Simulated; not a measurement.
# Ca2In4P4Gd, PBE: a self-consistent calculation at fixed positions

Program: an electronic-structure code (development build), plane waves with its own PAW datasets. The cell is a crystal's, with a point defect. It was generated, and needn't be a real material.

## Input

Lengths are in Å, energies in eV and positions fractional. Keys for the starting density, mixing and convergence are left out.

```yaml
crystal:
  lattice:
    - [1.980577, 3.638533, -0.037574]
    - [-2.125799, 3.722377, -0.01897]
    - [-0.080524, -0.141296, 17.626681]
  atoms:
    - { symbol: Ca, position: [0.010444, 0.000248, 0.492703] }
    - { symbol: Ca, position: [0.003361, 0.989038, 0.00151] }
    - { symbol: In, position: [0.689374, 0.637843, 0.32797] }
    - { symbol: In, position: [0.308701, 0.338189, 0.829226] }
    - { symbol: In, position: [0.658496, 0.67877, 0.167434] }
    - { symbol: In, position: [0.351225, 0.335829, 0.664666] }
    - { symbol: P, position: [0.340397, 0.322347, 0.395003] }
    - { symbol: P, position: [0.656556, 0.693667, 0.895298] }
    - { symbol: P, position: [0.336418, 0.32326, 0.105536] }
    - { symbol: P, position: [0.675353, 0.658301, 0.602184] }
    - { symbol: Gd, position: [0.434699, 0.280082, 0.238935] }
kpoints:
  mp_grid: { grid: [5, 5, 1], shift: [0.0, 0.0, 0.5] }
magnetization:
  spin_polarized: false
scf:
  occupations: { method: fermi_dirac }
  lower_state_search: "off"
hamiltonian:
  pseudopotentials: { kind: paw }
  xc: pbe
basis:
  ecutwfc: 420
```

## Result

- Free energy: -38376.3332 eV per cell, -3488.7576 eV per atom (its zero depends on the PAW datasets)
- Energy extrapolated to zero smearing: -38375.9540 eV per cell
- Valence electrons: 110
- k-points at the start of the run: 13
- Spin: not polarised

Electrons near each atom are the smooth valence density's integral over a sphere (radii in Å: Ca 1.40, In 1.40, P 1.39, Gd 1.40). The spheres may overlap, only waves up to 11 Å⁻¹ are summed, and the values aren't ionic charges.

| Atom | Electrons |
|---|---|
| Ca 1 | 8.41 |
| Ca 2 | 8.39 |
| In 3 | 11.71 |
| In 4 | 11.43 |
| In 5 | 11.86 |
| In 6 | 11.44 |
| P 7 | 4.58 |
| P 8 | 4.47 |
| P 9 | 4.79 |
| P 10 | 4.47 |
| Gd 11 | 16.47 |

Long-wave Fourier components of the smooth valence density, as its integral over the cell times exp(-iG·r), in electrons:

| h k l | d, Å | Re | Im |
|---|---|---|---|
| 0 0 1 | 17.625 | 1.08 | -18.4 |
| 0 0 2 | 8.812 | -18.9 | -2.47 |
| 0 0 3 | 5.875 | -3.38 | 14.6 |
| 0 0 4 | 4.406 | -1.16 | 3.57 |
| 1 1 0 | 3.678 | -12.9 | 11.8 |
| 0 1 0 | 3.647 | -12.7 | -12.0 |
| 1 1 -1 | 3.612 | 7.67 | -1.38 |
| 1 1 1 | 3.589 | -10.7 | 3.12 |
| 0 1 1 | 3.571 | 9.22 | 3.09 |
| 0 1 -1 | 3.571 | -6.98 | -1.40 |
| 0 0 5 | 3.525 | 4.71 | -13.2 |
| 1 0 0 | 3.524 | -19.6 | -5.03 |
| 1 0 -1 | 3.466 | -16.7 | -11.0 |
| 1 0 1 | 3.445 | 15.5 | 9.64 |

This state isn't known to be the ground state.
